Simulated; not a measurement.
# Na2O10Ge2Ta2, PBE: a self-consistent calculation at fixed positions

Program: an electronic-structure code (development build), plane waves with its own PAW datasets. The cell is strained, with displaced atoms. It was generated, and needn't be a real material.

## Input

Lengths are in Å, energies in eV and positions fractional. Keys for the starting density, mixing and convergence are left out.

```yaml
crystal:
  lattice:
    - [3.46816, 4.505766, -0.002995]
    - [3.46284, -4.501683, 0.00232]
    - [3.148177, 0.005869, -6.817883]
  atoms:
    - { symbol: Na, position: [0.32801, 0.682193, 0.242955] }
    - { symbol: Na, position: [0.672935, 0.312613, 0.748832] }
    - { symbol: O, position: [0.07458, 0.948312, 0.241175] }
    - { symbol: O, position: [0.929211, 0.049781, 0.771429] }
    - { symbol: Ge, position: [0.316159, 0.687239, 0.750376] }
    - { symbol: Ge, position: [0.694653, 0.322936, 0.250808] }
    - { symbol: O, position: [0.65055, 0.73215, 0.594668] }
    - { symbol: O, position: [0.254116, 0.376734, 0.909303] }
    - { symbol: O, position: [0.357559, 0.249923, 0.4035] }
    - { symbol: O, position: [0.75565, 0.637203, 0.09872] }
    - { symbol: Ta, position: [0.001851, 0.992099, 0.995315] }
    - { symbol: Ta, position: [0.998688, 0.998926, 0.49931] }
    - { symbol: O, position: [0.303513, 0.894517, 0.893626] }
    - { symbol: O, position: [0.113534, 0.721018, 0.61024] }
    - { symbol: O, position: [0.700941, 0.101871, 0.106045] }
    - { symbol: O, position: [0.88857, 0.287702, 0.389397] }
kpoints:
  mp_grid: { grid: [4, 4, 3], shift: [0.5, 0.0, 0.5] }
magnetization:
  spin_polarized: false
scf:
  occupations: { method: methfessel_paxton, width: 0.0297 }
  lower_state_search: "off"
hamiltonian:
  pseudopotentials: { kind: paw }
  xc: pbe
basis:
  ecutwfc: 420
```

## Result

- Free energy: -37112.5669 eV per cell, -2319.5354 eV per atom (its zero depends on the PAW datasets)
- Energy extrapolated to zero smearing: -37112.5669 eV per cell
- Valence electrons: 132
- k-points at the start of the run: 24
- Spin: not polarised

Electrons near each atom are the smooth valence density's integral over a sphere (radii in Å: Na 1.40, O 0.95, Ge 1.40, Ta 1.40). The spheres may overlap, only waves up to 11 Å⁻¹ are summed, and the values aren't ionic charges.

| Atom | Electrons |
|---|---|
| Na 1 | 8.30 |
| Na 2 | 8.30 |
| O 3 | 5.79 |
| O 4 | 5.86 |
| Ge 5 | 14.56 |
| Ge 6 | 14.60 |
| O 7 | 5.74 |
| O 8 | 5.76 |
| O 9 | 5.75 |
| O 10 | 5.82 |
| Ta 11 | 12.13 |
| Ta 12 | 11.82 |
| O 13 | 5.79 |
| O 14 | 5.82 |
| O 15 | 5.72 |
| O 16 | 5.85 |

Long-wave Fourier components of the smooth valence density, as its integral over the cell times exp(-iG·r), in electrons:

| h k l | d, Å | Re | Im |
|---|---|---|---|
| 0 0 1 | 6.818 | 1.66 | -0.09 |
| 1 0 0 | 5.160 | 11.5 | 0.30 |
| 0 1 0 | 5.157 | 12.3 | 1.25 |
| 1 0 1 | 5.032 | 12.4 | -1.28 |
| 0 1 1 | 5.025 | -12.4 | 1.67 |
| 1 -1 0 | 4.504 | 0.02 | -1.04 |
| 1 -1 1 | 3.760 | -11.3 | 1.32 |
| 1 -1 -1 | 3.756 | 9.94 | 1.07 |
| 0 1 -1 | 3.566 | 17.5 | 0.03 |
| 1 0 -1 | 3.565 | -15.8 | -0.03 |
| 1 1 1 | 3.462 | -2.91 | 2.04 |
| 1 0 2 | 3.441 | 36.3 | 0.47 |
| 0 1 2 | 3.437 | 38.5 | 1.53 |
| 0 0 2 | 3.409 | -18.1 | 0.60 |

This state isn't known to be the ground state.
